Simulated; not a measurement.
# Cu2Bi2Ba2, r2SCAN +U: a self-consistent calculation at fixed positions

Program: an electronic-structure code (development build), plane waves with its own PAW datasets. The cell is a slab in vacuum. It was generated, and needn't be a real material.

## Input

Lengths are in Å, energies in eV and positions fractional. Keys for the starting density, mixing and convergence are left out.

```yaml
crystal:
  lattice:
    - [4.713046, 0.0, 0.0]
    - [-0.015017, 9.822333, 0.0]
    - [0.0, 0.0, 14.808006]
  atoms:
    - { symbol: Cu, position: [0.552964, 0.775528, 0.050203] }
    - { symbol: Cu, position: [0.050593, 0.220441, 0.134148] }
    - { symbol: Bi, position: [0.553539, 0.250438, 0.044626] }
    - { symbol: Bi, position: [0.067016, 0.763044, 0.128627] }
    - { symbol: Ba, position: [0.585052, 0.983939, 0.228044] }
    - { symbol: Ba, position: [0.664322, 0.502689, 0.248117] }
kpoints:
  mp_grid: { grid: [4, 2, 1], shift: [0.5, 0.0, 0.0] }
magnetization:
  spin_polarized: false
scf:
  occupations: { method: fermi_dirac, width: 0.0324 }
  lower_state_search: "off"
hamiltonian:
  pseudopotentials: { kind: paw }
  xc: r2scan
  hubbard:
    projectors: all-electron-ortho-atomic
    sites: [{ species: Cu, l: d, u_eff: 4.28 }]
basis:
  ecutwfc: 500
```

## Result

- Free energy: -50011.1881 eV per cell, -8335.1980 eV per atom (its zero depends on the PAW datasets)
- Energy extrapolated to zero smearing: -50011.1760 eV per cell
- Valence electrons: 88
- k-points at the start of the run: 4
- Spin: not polarised

Electrons near each atom are the smooth valence density's integral over a sphere (radii in Å: Cu 1.40, Bi 1.40, Ba 1.40). The spheres may overlap, only waves up to 11 Å⁻¹ are summed, and the values aren't ionic charges.

| Atom | Electrons |
|---|---|
| Cu 1 | 18.27 |
| Cu 2 | 18.28 |
| Bi 3 | 12.80 |
| Bi 4 | 12.96 |
| Ba 5 | 7.32 |
| Ba 6 | 7.28 |

Eigenvalues of the Hubbard occupation matrices (for one spin):

- Cu 1 3d: 0.98 0.99 1.00 1.00 1.00
- Cu 2 3d: 0.98 0.99 0.99 0.99 1.00

Long-wave Fourier components of the smooth valence density, as the integral over the cell of the density times exp(-iG·r), in electrons:

| h k l | d, Å | Re | Im |
|---|---|---|---|
| 0 0 1 | 14.808 | 56.2 | -53.1 |
| 0 1 0 | 9.822 | 7.46 | 1.05 |
| 0 1 1 | 8.185 | 6.05 | -2.64 |
| 0 1 -1 | 8.185 | 7.52 | 5.67 |
| 0 0 2 | 7.404 | 7.52 | -52.0 |
| 0 1 2 | 5.912 | 1.06 | -3.70 |
| 0 1 -2 | 5.912 | 3.05 | 11.7 |
| 0 0 3 | 4.936 | -8.29 | -27.8 |
| 0 2 0 | 4.911 | -42.9 | 2.16 |
| 1 0 0 | 4.713 | -8.19 | 7.34 |
| 0 2 1 | 4.662 | -43.6 | 18.9 |
| 0 2 -1 | 4.662 | -42.4 | -14.0 |
| 1 0 1 | 4.491 | -4.85 | -1.06 |
| 1 0 -1 | 4.491 | -11.4 | 6.17 |

This state isn't known to be the ground state.
